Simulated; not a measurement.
# F3KMnCu2Ag2Se2, RPBE +U: a self-consistent calculation at fixed positions

Program: an electronic-structure code (development build), plane waves with its own PAW datasets. The cell is a stack of two films. It was generated, and needn't be a real material.

## Input

Lengths are in Å, energies in eV and positions fractional. Keys for the starting density, mixing and convergence are left out.

```yaml
crystal:
  lattice:
    - [4.179472, 0.04245, -3.0e-06]
    - [0.04227, 4.112961, 0.0242]
    - [-8.0e-06, 0.066004, 11.346549]
  atoms:
    - { symbol: F, position: [0.585064, 0.74287, 0.090508], spin: 0.0 }
    - { symbol: F, position: [0.093671, 0.722673, 0.296377], spin: 0.0 }
    - { symbol: F, position: [0.585277, 0.209478, 0.285261], spin: 0.0 }
    - { symbol: K, position: [0.088869, 0.256336, 0.086031], spin: 0.0 }
    - { symbol: Mn, position: [0.543125, 0.759719, 0.279172], spin: 4.5 }
    - { symbol: Cu, position: [0.423107, 0.162131, 0.846185], spin: 1.0 }
    - { symbol: Cu, position: [0.94082, 0.620887, 0.733432], spin: 1.0 }
    - { symbol: Ag, position: [0.439057, 0.6588, 0.487362], spin: 0.0 }
    - { symbol: Ag, position: [0.946453, 0.151794, 0.558099], spin: 0.0 }
    - { symbol: Se, position: [0.417255, 0.671676, 0.712543], spin: 0.0 }
    - { symbol: Se, position: [0.923084, 0.159317, 0.859072], spin: 0.0 }
kpoints:
  mp_grid: { grid: [4, 5, 2], shift: [0.5, 0.0, 0.5] }
magnetization:
  spin_polarized: true
scf:
  occupations: { method: gaussian, width: 0.0751 }
hamiltonian:
  pseudopotentials: { kind: paw }
  xc: rpbe
  hubbard:
    projectors: atomic
    sites:
      - { species: Cu, l: d, u_eff: 6.43 }
      - { species: Mn, l: d, u_eff: 4.92 }
basis:
  ecutwfc: 420
```

## Result

- Free energy: -47281.6506 eV per cell, -4298.3319 eV per atom (its zero depends on the PAW datasets)
- Energy extrapolated to zero smearing: -47281.6430 eV per cell
- Valence electrons: 153
- k-points at the start of the run: 20
- Spin: collinear
- Total spin moment of the cell: about 4.6 μB

Electrons near each atom are the smooth valence density's integral over a sphere (radii in Å: F 0.96, K 1.40, Mn 1.40, Cu 1.40, Ag 1.40, Se 1.40). The spheres may overlap, only waves up to 11 Å⁻¹ are summed, and the values aren't ionic charges. The spin moments are the program's own, from other spheres that don't overlap.

| Atom | Electrons | Spin moment, μB |
|---|---|---|
| F 1 | 6.69 | 0.03 |
| F 2 | 6.74 | 0.04 |
| F 3 | 6.76 | 0.03 |
| K 4 | 7.90 | 0.00 |
| Mn 5 | 14.52 | 3.85 |
| Cu 6 | 19.20 | -0.03 |
| Cu 7 | 19.31 | -0.02 |
| Ag 8 | 18.02 | 0.02 |
| Ag 9 | 17.85 | -0.01 |
| Se 10 | 15.57 | -0.04 |
| Se 11 | 15.63 | -0.05 |

Long-wave Fourier components of the smooth valence density, as its integral over the cell times exp(-iG·r), in electrons:

| h k l | d, Å | Re | Im |
|---|---|---|---|
| 0 0 1 | 11.346 | -13.6 | 30.3 |
| 0 0 2 | 5.673 | -27.2 | 10.3 |
| 1 0 0 | 4.179 | -10.4 | 0.09 |
| 0 1 0 | 4.112 | -1.09 | 10.0 |
| 1 0 -1 | 3.921 | -0.27 | -18.0 |
| 1 0 1 | 3.921 | 4.89 | 19.6 |
| 0 1 1 | 3.881 | 25.6 | -24.3 |
| 0 1 -1 | 3.852 | -3.53 | -19.4 |
| 0 0 3 | 3.782 | -20.8 | 0.96 |
| 1 0 -2 | 3.365 | 2.03 | 11.0 |
| 1 0 2 | 3.364 | 8.46 | -17.5 |
| 0 1 2 | 3.348 | 24.1 | -6.93 |
| 0 1 -2 | 3.311 | -6.31 | -32.4 |
| 1 1 0 | 2.961 | 8.01 | -21.1 |

This state isn't known to be the ground state.
